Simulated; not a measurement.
# Br2N2Hf2, PBE: a self-consistent calculation at fixed positions

Program: an electronic-structure code (development build), plane waves with its own PAW datasets. The cell is a slab in vacuum. It was generated, and needn't be a real material.

## Input

Lengths are in Å, energies in eV and positions fractional. Keys for the starting density, mixing and convergence are left out.

```yaml
crystal:
  lattice:
    - [5.348842, 0.0, 0.0]
    - [-2.133578, 8.818212, 0.0]
    - [0.0, 0.0, 13.960206]
  atoms:
    - { symbol: Br, position: [0.316155, 0.328459, 0.019895] }
    - { symbol: Br, position: [0.950574, 0.622734, 0.08919] }
    - { symbol: "N", position: [0.552685, 0.886684, 0.136987] }
    - { symbol: "N", position: [0.100716, 0.969506, 0.160956] }
    - { symbol: Hf, position: [0.422046, 0.056527, 0.073143] }
    - { symbol: Hf, position: [0.837795, 0.884905, 0.040775] }
kpoints:
  mp_grid: { grid: [4, 2, 1], shift: [0.5, 0.0, 0.0] }
magnetization:
  spin_polarized: false
scf:
  occupations: { method: fermi_dirac }
  lower_state_search: "off"
hamiltonian:
  pseudopotentials: { kind: paw }
  xc: pbe
basis:
  ecutwfc: 420
```

## Result

- Free energy: -37775.6349 eV per cell, -6295.9392 eV per atom (its zero depends on the PAW datasets)
- Energy extrapolated to zero smearing: -37775.5696 eV per cell
- Valence electrons: 76
- k-points at the start of the run: 4
- Spin: not polarised

Electrons near each atom are the smooth valence density's integral over a sphere (radii in Å: Br 1.40, N 1.02, Hf 1.40). The spheres may overlap, only waves up to 11 Å⁻¹ are summed, and the values aren't ionic charges.

| Atom | Electrons |
|---|---|
| Br 1 | 6.01 |
| Br 2 | 5.99 |
| N 3 | 4.70 |
| N 4 | 4.54 |
| Hf 5 | 24.05 |
| Hf 6 | 24.03 |

Long-wave Fourier components of the smooth valence density, as the integral over the cell of the density times exp(-iG·r), in electrons:

| h k l | d, Å | Re | Im |
|---|---|---|---|
| 0 0 1 | 13.960 | 65.3 | -30.2 |
| 0 1 0 | 8.818 | 41.8 | 10.6 |
| 0 1 1 | 7.455 | 40.7 | -10.0 |
| 0 1 -1 | 7.455 | 30.1 | 27.2 |
| 0 0 2 | 6.980 | 40.4 | -46.3 |
| 0 1 2 | 5.473 | 27.8 | -24.1 |
| 0 1 -2 | 5.473 | 13.3 | 32.6 |
| 1 0 0 | 5.199 | -5.58 | 3.76 |
| 1 -1 0 | 5.025 | 9.99 | -13.5 |
| 1 0 1 | 4.872 | -5.60 | 8.15 |
| 1 0 -1 | 4.872 | -4.20 | 1.40 |
| 1 -1 1 | 4.728 | 2.66 | -10.2 |
| 1 -1 -1 | 4.728 | 17.7 | -11.6 |
| 0 0 3 | 4.653 | 15.5 | -45.4 |

This state isn't known to be the ground state.
